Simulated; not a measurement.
# Er2Sb4, revPBE with spin-orbit coupling: a self-consistent calculation at fixed positions

Program: an electronic-structure code (development build), plane waves with its own PAW datasets. The cell is a known structure type with other elements put in, at an estimated volume. It was generated, and needn't be a real material.

## Input

Lengths are in Å, energies in eV and positions fractional. Keys for the starting density, mixing and convergence are left out.

```yaml
crystal:
  lattice:
    - [0.0, 4.28834668, 4.28834668]
    - [4.28834668, 0.0, 4.28834668]
    - [4.28834668, 4.28834668, 0.0]
  atoms:
    - { symbol: Er, position: [0.0, 0.0, 0.0], spin: 3, spin_axis: [0.49792, 0.71026, -0.4976] }
    - { symbol: Er, position: [0.25, 0.25, 0.25], spin: 3, spin_axis: [0.49792, 0.71026, -0.4976] }
    - { symbol: Sb, position: [0.625, 0.625, 0.625] }
    - { symbol: Sb, position: [0.125, 0.625, 0.625] }
    - { symbol: Sb, position: [0.625, 0.625, 0.125] }
    - { symbol: Sb, position: [0.625, 0.125, 0.625] }
kpoints:
  mp_grid: { grid: [4, 4, 4], shift: [0.0, 0.0, 0.0] }
magnetization:
  noncollinear: true
  spin_orbit: true
scf:
  occupations: { method: fermi_dirac, width: 0.0458 }
hamiltonian:
  pseudopotentials: { kind: paw_fr }
  xc: revpbe
basis:
  ecutwfc: 420
```

## Result

- Free energy: -50192.7780 eV per cell, -8365.4630 eV per atom (its zero depends on the PAW datasets)
- Energy extrapolated to zero smearing: -50192.7113 eV per cell
- Valence electrons: 104
- k-points at the start of the run: 36
- Spin: spinor wavefunctions
- Total spin moment of the cell: about (2.5, 2.6, -2.5) μB

Electrons near each atom are the smooth valence density's integral over a sphere (radii in Å: Er 1.40, Sb 1.40). The spheres may overlap, only waves up to 11 Å⁻¹ are summed, and the values aren't ionic charges. The spin moments are the program's own, under a smooth weight round each atom that overlaps its neighbours', so an atom can show some of a neighbour's spin and they needn't add up to the total.

| Atom | Electrons | Spin moment (x, y, z), μB |
|---|---|---|
| Er 1 | 19.89 | 1.12, 1.18, -1.12 |
| Er 2 | 19.89 | 1.12, 1.18, -1.12 |
| Sb 3 | 13.17 | 0.00, 0.00, 0.00 |
| Sb 4 | 13.17 | 0.00, 0.00, 0.00 |
| Sb 5 | 13.17 | 0.00, 0.00, 0.00 |
| Sb 6 | 13.17 | 0.00, 0.00, 0.00 |

Long-wave Fourier components of the smooth valence density, as its integral over the cell times exp(-iG·r), in electrons:

| h k l | d, Å | Re | Im |
|---|---|---|---|
| 0 0 1 | 4.952 | 1.32 | -1.32 |
| 0 1 0 | 4.952 | 1.32 | -1.32 |
| 1 0 0 | 4.952 | 1.32 | -1.32 |
| 1 1 1 | 4.952 | 1.32 | 1.32 |
| 0 1 -1 | 3.032 | 29.1 | 0.00 |
| 1 0 -1 | 3.032 | 29.1 | 0.00 |
| 1 1 2 | 3.032 | 29.1 | 0.00 |
| 1 -1 0 | 3.032 | 29.1 | 0.00 |
| 1 2 1 | 3.032 | 29.1 | 0.00 |
| 2 1 1 | 3.032 | 29.1 | 0.00 |
| 0 1 2 | 2.586 | 24.1 | 24.1 |
| 0 2 1 | 2.586 | 24.1 | 24.1 |
| 1 0 2 | 2.586 | 24.1 | 24.1 |
| 1 1 -1 | 2.586 | 24.1 | -24.1 |

This state isn't known to be the ground state. An open f shell has many self-consistent states, and a run often ends in a higher one.
